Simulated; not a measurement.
# Sn4Ba4Zn4, r2SCAN: a self-consistent calculation at fixed positions

Program: an electronic-structure code (development build), plane waves with its own PAW datasets. The cell is strained, with displaced atoms. It was generated, and needn't be a real material.

## Input

Lengths are in Å, energies in eV and positions fractional. Keys for the starting density, mixing and convergence are left out.

```yaml
crystal:
  lattice:
    - [7.197315, 3.973308, 0.133511]
    - [-2.468653, 4.093769, 0.014258]
    - [0.1249, 0.106598, 10.033544]
  atoms:
    - { symbol: Sn, position: [0.172374, 0.501961, 0.245586] }
    - { symbol: Sn, position: [0.671669, 0.993707, 0.252784] }
    - { symbol: Sn, position: [0.332273, 0.001039, 0.754386] }
    - { symbol: Sn, position: [0.827736, 0.49451, 0.751699] }
    - { symbol: Ba, position: [0.996121, 0.010472, 0.999225] }
    - { symbol: Ba, position: [0.503038, 0.495326, 0.998452] }
    - { symbol: Ba, position: [0.998365, 0.004481, 0.501659] }
    - { symbol: Ba, position: [0.503396, 0.49595, 0.501077] }
    - { symbol: Zn, position: [0.174113, 0.491265, 0.744478] }
    - { symbol: Zn, position: [0.666896, 0.993203, 0.75059] }
    - { symbol: Zn, position: [0.32766, 0.991204, 0.254323] }
    - { symbol: Zn, position: [0.830783, 0.495614, 0.24583] }
kpoints:
  mp_grid: { grid: [3, 4, 2], shift: [0.5, 0.0, 0.5] }
magnetization:
  spin_polarized: false
scf:
  occupations: { method: fermi_dirac, width: 0.1263 }
  lower_state_search: "off"
hamiltonian:
  pseudopotentials: { kind: paw }
  xc: r2scan
basis:
  ecutwfc: 500
```

## Result

- Free energy: -61322.4275 eV per cell, -5110.2023 eV per atom (its zero depends on the PAW datasets)
- Energy extrapolated to zero smearing: -61322.3493 eV per cell
- Valence electrons: 144
- k-points at the start of the run: 12
- Spin: not polarised

Electrons near each atom are the smooth valence density's integral over a sphere (radii in Å: Sn 1.40, Ba 1.40, Zn 1.40). The spheres may overlap, only waves up to 11 Å⁻¹ are summed, and the values aren't ionic charges.

| Atom | Electrons |
|---|---|
| Sn 1 | 12.32 |
| Sn 2 | 12.31 |
| Sn 3 | 12.32 |
| Sn 4 | 12.31 |
| Ba 5 | 7.35 |
| Ba 6 | 7.36 |
| Ba 7 | 7.35 |
| Ba 8 | 7.35 |
| Zn 9 | 11.15 |
| Zn 10 | 11.17 |
| Zn 11 | 11.16 |
| Zn 12 | 11.16 |

Long-wave Fourier components of the smooth valence density, as the integral over the cell of the density times exp(-iG·r), in electrons:

| h k l | d, Å | Re | Im |
|---|---|---|---|
| 0 0 1 | 10.029 | 0.28 | 0.28 |
| 1 0 0 | 8.212 | -0.63 | 0.43 |
| 1 0 1 | 6.457 | 0.17 | -0.59 |
| 1 0 -1 | 6.255 | 0.31 | 1.19 |
| 0 0 2 | 5.015 | -61.2 | -0.03 |
| 0 1 0 | 4.777 | -0.02 | -0.63 |
| 1 0 2 | 4.343 | 0.25 | -1.03 |
| 0 1 1 | 4.324 | 0.92 | -0.22 |
| 0 1 -1 | 4.301 | -1.84 | -0.26 |
| 1 0 -2 | 4.219 | 0.81 | 2.11 |
| 1 -1 0 | 4.200 | -16.9 | 1.40 |
| 2 0 0 | 4.106 | -22.5 | 0.20 |
| 1 1 0 | 4.062 | -17.2 | -1.24 |
| 1 -1 1 | 3.889 | 1.46 | 0.66 |

This state isn't known to be the ground state.
